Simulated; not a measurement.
# TlSm, a composed functional: a self-consistent calculation at fixed positions

Program: an electronic-structure code (development build), plane waves with its own PAW datasets. The cell matches entry 1527289 of the Crystallography Open Database, at 0.992 times its volume per atom.

## Input

Lengths are in Å, energies in eV and positions fractional. Keys for the starting density, mixing and convergence are left out.

```yaml
crystal:
  lattice:
    - [3.81993972, 0.0, 0.0]
    - [0.0, 3.81993972, 0.0]
    - [0.0, 0.0, 3.81993972]
  atoms:
    - { symbol: Tl, position: [0.5, 0.5, 0.5] }
    - { symbol: Sm, position: [0.0, 0.0, 0.0] }
kpoints:
  mp_grid: { grid: [5, 5, 5], shift: [0.0, 0.0, 0.0] }
magnetization:
  spin_polarized: false
scf:
  occupations: { method: gaussian, width: 0.0308 }
  lower_state_search: "off"
hamiltonian:
  pseudopotentials: { kind: paw }
  xc: { exchange: { slater: 0.26, rpbe: 0.74 }, correlation: lda }
basis:
  ecutwfc: 420
```

## Result

- Free energy: -19698.6444 eV per cell, -9849.3222 eV per atom (its zero depends on the PAW datasets)
- Energy extrapolated to zero smearing: -19698.6337 eV per cell
- Valence electrons: 29
- k-points at the start of the run: 10
- Spin: not polarised

Electrons near each atom are the smooth valence density's integral over a sphere (radii in Å: Tl 1.40, Sm 1.40). The spheres may overlap, only waves up to 11 Å⁻¹ are summed, and the values aren't ionic charges.

| Atom | Electrons |
|---|---|
| Tl 1 | 11.47 |
| Sm 2 | 13.75 |

Long-wave Fourier components of the smooth valence density, as its integral over the cell times exp(-iG·r), in electrons:

| h k l | d, Å | Re | Im |
|---|---|---|---|
| 0 0 1 | 3.820 | 1.91 | 0.00 |
| 0 1 0 | 3.820 | 1.91 | 0.00 |
| 1 0 0 | 3.820 | 1.91 | 0.00 |
| 0 1 1 | 2.701 | 13.9 | 0.00 |
| 0 1 -1 | 2.701 | 13.9 | 0.00 |
| 1 0 1 | 2.701 | 13.9 | 0.00 |
| 1 0 -1 | 2.701 | 13.9 | 0.00 |
| 1 1 0 | 2.701 | 13.9 | 0.00 |
| 1 -1 0 | 2.701 | 13.9 | 0.00 |
| 1 1 1 | 2.205 | 1.69 | 0.00 |
| 1 1 -1 | 2.205 | 1.69 | 0.00 |
| 1 -1 1 | 2.205 | 1.69 | 0.00 |
| 1 -1 -1 | 2.205 | 1.69 | 0.00 |
| 0 0 2 | 1.910 | 8.13 | 0.00 |

A later search on this cell and these settings reached a state 51 meV per atom lower, so the state above isn't the ground state.
